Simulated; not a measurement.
# W4B2S2, r2SCAN +U with spin-orbit coupling: a self-consistent calculation at fixed positions

Program: an electronic-structure code (development build), plane waves with its own PAW datasets. The cell is a known structure type with other elements put in, at an estimated volume. It was generated, and needn't be a real material.

## Input

Lengths are in Å, energies in eV and positions fractional. Keys for the starting density, mixing and convergence are left out.

```yaml
crystal:
  lattice:
    - [1.606287, 2.78217, 0.0]
    - [-1.606287, 2.78217, 0.0]
    - [0.0, 0.0, 11.208984]
  atoms:
    - { symbol: W, position: [0.33333, 0.33334, 0.099], spin: 1, spin_axis: [0.0, 0.0, 1.0] }
    - { symbol: W, position: [0.66666, 0.66667, 0.599], spin: 1, spin_axis: [0.0, 0.0, 1.0] }
    - { symbol: W, position: [0.33333, 0.33334, 0.401], spin: 1, spin_axis: [0.0, 0.0, 1.0] }
    - { symbol: W, position: [0.66667, 0.66667, 0.901], spin: 1, spin_axis: [0.0, 0.0, 1.0] }
    - { symbol: B, position: [0.0, 0.0, 0.0] }
    - { symbol: B, position: [0.0, 0.0, 0.5] }
    - { symbol: S, position: [0.66667, 0.66666, 0.25] }
    - { symbol: S, position: [0.33334, 0.33333, 0.75] }
kpoints:
  mp_grid: { grid: [6, 6, 2], shift: [0.0, 0.0, 0.0] }
magnetization:
  noncollinear: true
  spin_orbit: true
scf:
  occupations: { method: cold, width: 0.1422 }
hamiltonian:
  pseudopotentials: { kind: paw_fr }
  xc: r2scan
  hubbard:
    projectors: all-electron-ortho-atomic
    sites: [{ species: W, l: d, u_eff: 2.48 }]
basis:
  ecutwfc: 500
```

## Result

- Free energy: -43604.5974 eV per cell, -5450.5747 eV per atom (its zero depends on the PAW datasets)
- Energy extrapolated to zero smearing: -43604.5935 eV per cell
- Valence electrons: 74
- k-points at the start of the run: 14
- Spin: spinor wavefunctions, with every site's spin moment under 0.01 μB

Electrons near each atom are the smooth valence density's integral over a sphere (radii in Å: W 1.40, B 1.15, S 1.32). The spheres may overlap, only waves up to 11 Å⁻¹ are summed, and the values aren't ionic charges.

| Atom | Electrons |
|---|---|
| W 1 | 12.83 |
| W 2 | 12.83 |
| W 3 | 12.83 |
| W 4 | 12.83 |
| B 5 | 3.68 |
| B 6 | 3.68 |
| S 7 | 5.85 |
| S 8 | 5.85 |

Eigenvalues of the Hubbard occupation matrices (spin and orbital together):

- W 1 5d: 0.45 0.45 0.47 0.47 0.48 0.48 0.54 0.54 0.57 0.57
- W 2 5d: 0.45 0.45 0.47 0.47 0.48 0.48 0.54 0.54 0.57 0.57
- W 3 5d: 0.45 0.45 0.47 0.47 0.48 0.48 0.54 0.54 0.57 0.57
- W 4 5d: 0.45 0.45 0.47 0.47 0.48 0.48 0.54 0.54 0.57 0.57

Long-wave Fourier components of the smooth valence density, as its integral over the cell times exp(-iG·r), in electrons:

| h k l | d, Å | Re | Im |
|---|---|---|---|
| 0 0 2 | 5.604 | 10.4 | 0.00 |
| 0 0 4 | 2.802 | -14.1 | 0.00 |
| 0 1 0 | 2.782 | -13.0 | 0.00 |
| 1 0 0 | 2.782 | -13.0 | 0.00 |
| 1 1 0 | 2.782 | -13.0 | 0.00 |
| 0 1 1 | 2.700 | -9.26 | 0.00 |
| 0 1 -1 | 2.700 | 9.26 | 0.00 |
| 1 0 1 | 2.700 | -9.26 | 0.00 |
| 1 0 -1 | 2.700 | 9.26 | 0.00 |
| 1 1 1 | 2.700 | 9.26 | 0.00 |
| 1 1 -1 | 2.700 | -9.26 | 0.00 |
| 0 1 2 | 2.492 | 0.15 | 0.00 |
| 0 1 -2 | 2.492 | 0.15 | 0.00 |
| 1 0 2 | 2.492 | 0.15 | 0.00 |

This state isn't known to be the ground state.
